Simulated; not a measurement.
# RbIO3, PBE: a self-consistent calculation at fixed positions

Program: an electronic-structure code (development build), plane waves with its own PAW datasets. The cell is strained, with displaced atoms. It was generated, and needn't be a real material.

## Input

Lengths are in Å, energies in eV and positions fractional. Keys for the starting density, mixing and convergence are left out.

```yaml
crystal:
  lattice:
    - [4.622431, -0.06894, 0.022848]
    - [-0.06894, 4.698073, 0.023857]
    - [0.022848, 0.023857, 4.669141]
  atoms:
    - { symbol: Rb, position: [0.98272, 9.1e-05, 0.996243] }
    - { symbol: I, position: [0.482658, 0.50166, 0.468477] }
    - { symbol: O, position: [0.515724, 0.511419, 0.946489] }
    - { symbol: O, position: [0.011157, 0.499084, 0.514012] }
    - { symbol: O, position: [0.521545, 0.947749, 0.485804] }
kpoints:
  mp_grid: { grid: [4, 4, 4], shift: [0.5, 0.5, 0.5] }
magnetization:
  spin_polarized: false
scf:
  occupations: { method: fermi_dirac }
  lower_state_search: "off"
hamiltonian:
  pseudopotentials: { kind: paw }
  xc: pbe
basis:
  ecutwfc: 420
```

## Result

- Free energy: -12477.4896 eV per cell, -2495.4979 eV per atom (its zero depends on the PAW datasets)
- Energy extrapolated to zero smearing: -12477.4843 eV per cell
- Valence electrons: 44
- k-points at the start of the run: 32
- Spin: not polarised

Electrons near each atom are the smooth valence density's integral over a sphere (radii in Å: Rb 1.40, I 1.40, O 0.95). The spheres may overlap, only waves up to 11 Å⁻¹ are summed, and the values aren't ionic charges.

| Atom | Electrons |
|---|---|
| Rb 1 | 7.45 |
| I 2 | 14.71 |
| O 3 | 5.43 |
| O 4 | 5.44 |
| O 5 | 5.46 |

Long-wave Fourier components of the smooth valence density, as the integral over the cell of the density times exp(-iG·r), in electrons:

| h k l | d, Å | Re | Im |
|---|---|---|---|
| 0 1 0 | 4.696 | -12.4 | 2.25 |
| 0 0 1 | 4.669 | -12.0 | -0.60 |
| 1 0 0 | 4.621 | -11.9 | 0.16 |
| 1 -1 0 | 3.344 | 11.0 | 4.16 |
| 0 1 1 | 3.328 | 10.9 | -1.47 |
| 1 0 1 | 3.301 | 10.1 | 3.25 |
| 0 1 -1 | 3.294 | 10.7 | -1.11 |
| 1 0 -1 | 3.268 | 10.6 | 0.32 |
| 1 1 0 | 3.246 | 10.3 | 0.15 |
| 1 -1 -1 | 2.719 | 6.08 | -2.57 |
| 1 -1 1 | 2.718 | 6.80 | -3.29 |
| 1 1 1 | 2.683 | 6.94 | -0.98 |
| 1 1 -1 | 2.647 | 6.21 | -0.27 |
| 0 2 0 | 2.348 | 20.6 | 1.72 |

This state isn't known to be the ground state.
